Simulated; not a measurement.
# VNaO2, HSE06: a self-consistent calculation at fixed positions

Program: an electronic-structure code (development build), plane waves with its own PAW datasets. The cell is a known structure type with other elements put in, at an estimated volume. It was generated, and needn't be a real material.

## Input

Lengths are in Å, energies in eV and positions fractional. Keys for the starting density, mixing and convergence are left out.

```yaml
crystal:
  lattice:
    - [1.499401, 2.597038, 0.0]
    - [-1.499401, 2.597038, 0.0]
    - [0.0, -1.731355, 5.461935]
  atoms:
    - { symbol: V, position: [0.5, 0.5, 0.5], spin: 2.0 }
    - { symbol: Na, position: [0.0, 0.0, 0.0], spin: 0.0 }
    - { symbol: O, position: [0.235, 0.235, 0.705], spin: 0.0 }
    - { symbol: O, position: [0.765, 0.765, 0.295], spin: 0.0 }
kpoints:
  mp_grid: { grid: [7, 7, 4], shift: [0, 0, 0] }
magnetization:
  spin_polarized: true
scf:
  occupations: { method: fermi_dirac }
hamiltonian:
  pseudopotentials: { kind: paw }
  xc: hse06
basis:
  ecutwfc: 420
```

## Result

- Free energy: -5536.4096 eV per cell, -1384.1024 eV per atom (its zero depends on the PAW datasets)
- Energy extrapolated to zero smearing: -5536.4096 eV per cell
- Valence electrons: 34
- k-points at the start of the run: 60
- Spin: collinear
- Total spin moment of the cell: about 2.0 μB

Electrons near each atom are the smooth valence density's integral over a sphere (radii in Å: V 1.40, Na 1.40, O 0.95). The spheres may overlap, only waves up to 11 Å⁻¹ are summed, and the values aren't ionic charges. The spin moments are the program's own, from other spheres that don't overlap.

| Atom | Electrons | Spin moment, μB |
|---|---|---|
| V 1 | 12.57 | 1.58 |
| Na 2 | 8.52 | 0.00 |
| O 3 | 5.77 | 0.02 |
| O 4 | 5.77 | 0.02 |

Long-wave Fourier components of the smooth valence density, as its integral over the cell times exp(-iG·r), in electrons:

| h k l | d, Å | Re | Im |
|---|---|---|---|
| 0 0 1 | 5.462 | -6.14 | 0.00 |
| 0 0 2 | 2.731 | 6.91 | 0.00 |
| 0 1 0 | 2.565 | -0.26 | 0.00 |
| 1 1 -1 | 2.565 | -0.26 | 0.00 |
| 1 0 0 | 2.565 | -0.26 | 0.00 |
| 0 1 -1 | 2.476 | 5.50 | 0.00 |
| 1 0 -1 | 2.476 | 5.50 | 0.00 |
| 1 1 0 | 2.476 | 5.50 | 0.00 |
| 0 1 1 | 2.193 | 18.4 | 0.00 |
| 1 0 1 | 2.193 | 18.4 | 0.00 |
| 1 1 -2 | 2.193 | 18.4 | 0.00 |
| 0 1 -2 | 2.035 | 2.32 | 0.00 |
| 1 1 1 | 2.035 | 2.32 | 0.00 |
| 1 0 -2 | 2.035 | 2.32 | 0.00 |

This state isn't known to be the ground state. A hybrid can settle in a wrong state on a partly filled d or f shell, so these values are doubtful.
